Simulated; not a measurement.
# Al2P2Mg, PBE: a self-consistent calculation at fixed positions

Program: an electronic-structure code (development build), plane waves with its own PAW datasets. The cell is a known structure type with other elements put in, then strained and with its atoms displaced. It was generated, and needn't be a real material.

## Input

Lengths are in Å, energies in eV and positions fractional. Keys for the starting density, mixing and convergence are left out.

```yaml
crystal:
  lattice:
    - [3.636087, 0.023869, -0.062418]
    - [-1.797373, 3.267969, -0.035653]
    - [-0.107517, -0.132989, 6.480621]
  atoms:
    - { symbol: Al, position: [0.350182, 0.692076, 0.358938] }
    - { symbol: Al, position: [0.649235, 0.321205, 0.603614] }
    - { symbol: P, position: [0.337244, 0.686541, 0.735966] }
    - { symbol: P, position: [0.665255, 0.332211, 0.256595] }
    - { symbol: Mg, position: [0.031149, 0.010274, 0.01691] }
kpoints:
  mp_grid: { grid: [6, 6, 3], shift: [0.5, 0.5, 0.5] }
magnetization:
  spin_polarized: false
scf:
  occupations: { method: fermi_dirac, width: 0.021 }
  lower_state_search: "off"
hamiltonian:
  pseudopotentials: { kind: paw }
  xc: pbe
basis:
  ecutwfc: 420
```

## Result

- Free energy: -4509.9485 eV per cell, -901.9897 eV per atom (its zero depends on the PAW datasets)
- Energy extrapolated to zero smearing: -4509.9465 eV per cell
- Valence electrons: 26
- k-points at the start of the run: 54
- Spin: not polarised

Electrons near each atom are the smooth valence density's integral over a sphere (radii in Å: Al 1.40, P 1.39, Mg 1.40). The spheres may overlap, only waves up to 11 Å⁻¹ are summed, and the values aren't ionic charges.

| Atom | Electrons |
|---|---|
| Al 1 | 2.86 |
| Al 2 | 2.78 |
| P 3 | 4.91 |
| P 4 | 5.17 |
| Mg 5 | 9.07 |

Long-wave Fourier components of the smooth valence density, as its integral over the cell times exp(-iG·r), in electrons:

| h k l | d, Å | Re | Im |
|---|---|---|---|
| 0 0 1 | 6.474 | 5.39 | -1.33 |
| 0 1 0 | 3.278 | 4.88 | -0.33 |
| 0 0 2 | 3.237 | 3.05 | -1.73 |
| 1 0 0 | 3.195 | 4.18 | -1.42 |
| 1 -1 0 | 3.163 | 4.32 | -1.10 |
| 0 1 -1 | 2.973 | 10.0 | 0.09 |
| 1 0 -1 | 2.922 | 5.03 | -0.68 |
| 0 1 1 | 2.878 | 4.70 | -1.01 |
| 1 -1 -1 | 2.852 | 9.58 | -0.07 |
| 1 -1 1 | 2.831 | 4.86 | -1.68 |
| 1 0 1 | 2.811 | 9.28 | -2.01 |
| 0 1 -2 | 2.351 | 6.82 | 0.86 |
| 1 0 -2 | 2.332 | 7.36 | 0.06 |
| 1 -1 -2 | 2.273 | 6.72 | 0.53 |

This state isn't known to be the ground state.
